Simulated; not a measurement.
# MnLi2Pd, r2SCAN: a self-consistent calculation at fixed positions

Program: an electronic-structure code (development build), plane waves with its own PAW datasets. The cell is a known structure type with other elements put in, then strained and with its atoms displaced. It was generated, and needn't be a real material.

## Input

Lengths are in Å, energies in eV and positions fractional. Keys for the starting density, mixing and convergence are left out.

```yaml
crystal:
  lattice:
    - [-0.002833, 2.947624, 2.95324]
    - [2.949241, 0.001232, 2.949174]
    - [2.952098, 2.946416, -0.001625]
  atoms:
    - { symbol: Mn, position: [0.000133, 0.061993, 0.99404], spin: 4.5 }
    - { symbol: Li, position: [0.475921, 0.540558, 0.524025], spin: 0.0 }
    - { symbol: Li, position: [0.314163, 0.257039, 0.224307], spin: 0.0 }
    - { symbol: Pd, position: [0.7582, 0.709293, 0.744089], spin: 1.0 }
kpoints:
  mp_grid: { grid: [5, 5, 5], shift: [0.0, 0.0, 0.0] }
magnetization:
  spin_polarized: true
scf:
  occupations: { method: fermi_dirac }
hamiltonian:
  pseudopotentials: { kind: paw }
  xc: r2scan
basis:
  ecutwfc: 500
```

## Result

- Free energy: -11299.9453 eV per cell, -2824.9863 eV per atom (its zero depends on the PAW datasets)
- Energy extrapolated to zero smearing: -11299.9204 eV per cell
- Valence electrons: 39
- k-points at the start of the run: 63
- Spin: collinear
- Total spin moment of the cell: about 4.2 μB

Electrons near each atom are the smooth valence density's integral over a sphere (radii in Å: Mn 1.40, Li 1.40, Pd 1.40). The spheres may overlap, only waves up to 11 Å⁻¹ are summed, and the values aren't ionic charges. The spin moments are the program's own, from other spheres that don't overlap.

| Atom | Electrons | Spin moment, μB |
|---|---|---|
| Mn 1 | 14.49 | 3.69 |
| Li 2 | 3.27 | -0.04 |
| Li 3 | 3.13 | -0.01 |
| Pd 4 | 17.62 | 0.26 |

Long-wave Fourier components of the smooth valence density, as its integral over the cell times exp(-iG·r), in electrons:

| h k l | d, Å | Re | Im |
|---|---|---|---|
| 1 0 0 | 3.410 | 8.96 | 10.6 |
| 0 0 1 | 3.408 | 8.93 | 11.5 |
| 1 1 1 | 3.405 | 12.1 | -13.8 |
| 0 1 0 | 3.403 | 4.92 | 6.65 |
| 0 1 1 | 2.952 | -1.52 | -7.82 |
| 1 1 0 | 2.952 | -1.61 | -5.66 |
| 1 0 1 | 2.946 | -1.22 | 0.99 |
| 1 0 -1 | 2.089 | 18.4 | -1.34 |
| 2 1 1 | 2.086 | 17.7 | -2.36 |
| 1 1 2 | 2.085 | 17.9 | -1.08 |
| 1 -1 0 | 2.085 | 17.5 | 0.66 |
| 1 2 1 | 2.085 | 15.4 | -2.79 |
| 0 1 -1 | 2.084 | 17.7 | -2.00 |
| 2 1 0 | 1.781 | 6.74 | -7.68 |

This state isn't known to be the ground state.
